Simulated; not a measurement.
# MnKCs2F6, PBE: a self-consistent calculation at fixed positions

Program: an electronic-structure code (development build), plane waves with its own PAW datasets. The cell matches entry 1522258 of the Crystallography Open Database, at 1.047 times its volume per atom.

## Input

Lengths are in Å, energies in eV and positions fractional. Keys for the starting density, mixing and convergence are left out.

```yaml
crystal:
  lattice:
    - [0.0, 4.602806, 4.602806]
    - [4.602806, 0.0, 4.602806]
    - [4.602806, 4.602806, 0.0]
  atoms:
    - { symbol: Mn, position: [0.0, 0.0, 0.0] }
    - { symbol: K, position: [0.5, 0.5, 0.5] }
    - { symbol: Cs, position: [0.25, 0.25, 0.25] }
    - { symbol: Cs, position: [0.75, 0.75, 0.75] }
    - { symbol: F, position: [0.213, 0.213, 0.787] }
    - { symbol: F, position: [0.787, 0.787, 0.213] }
    - { symbol: F, position: [0.787, 0.213, 0.213] }
    - { symbol: F, position: [0.213, 0.787, 0.787] }
    - { symbol: F, position: [0.213, 0.787, 0.213] }
    - { symbol: F, position: [0.787, 0.213, 0.787] }
kpoints:
  mp_grid: { grid: [4, 4, 4], shift: [0.0, 0.0, 0.0] }
magnetization:
  spin_polarized: false
scf:
  occupations: { method: gaussian, width: 0.0454 }
  lower_state_search: "off"
hamiltonian:
  pseudopotentials: { kind: paw }
  xc: pbe
basis:
  ecutwfc: 420
```

## Result

- Free energy: -21637.0111 eV per cell, -2163.7011 eV per atom (its zero depends on the PAW datasets)
- Energy extrapolated to zero smearing: -21636.9797 eV per cell
- Valence electrons: 84
- k-points at the start of the run: 8
- Spin: not polarised

Electrons near each atom are the smooth valence density's integral over a sphere (radii in Å: Mn 1.40, K 1.40, Cs 1.40, F 0.96). The spheres may overlap, only waves up to 11 Å⁻¹ are summed, and the values aren't ionic charges.

| Atom | Electrons |
|---|---|
| Mn 1 | 15.00 |
| K 2 | 7.85 |
| Cs 3 | 6.69 |
| Cs 4 | 6.69 |
| F 5 | 6.68 |
| F 6 | 6.68 |
| F 7 | 6.68 |
| F 8 | 6.68 |
| F 9 | 6.68 |
| F 10 | 6.68 |

Long-wave Fourier components of the smooth valence density, as its integral over the cell times exp(-iG·r), in electrons:

| h k l | d, Å | Re | Im |
|---|---|---|---|
| 0 0 1 | 5.315 | 14.9 | 0.00 |
| 0 1 0 | 5.315 | 14.9 | 0.00 |
| 1 0 0 | 5.315 | 14.9 | 0.00 |
| 1 1 1 | 5.315 | 14.9 | 0.00 |
| 0 1 1 | 4.603 | 22.4 | 0.00 |
| 1 0 1 | 4.603 | 22.4 | 0.00 |
| 1 1 0 | 4.603 | 22.4 | 0.00 |
| 0 1 -1 | 3.255 | 14.0 | 0.00 |
| 1 0 -1 | 3.255 | 14.0 | 0.00 |
| 1 1 2 | 3.255 | 14.0 | 0.00 |
| 1 -1 0 | 3.255 | 14.0 | 0.00 |
| 1 2 1 | 3.255 | 14.0 | 0.00 |
| 2 1 1 | 3.255 | 14.0 | 0.00 |
| 0 1 2 | 2.776 | 3.10 | 0.00 |

This state isn't known to be the ground state.
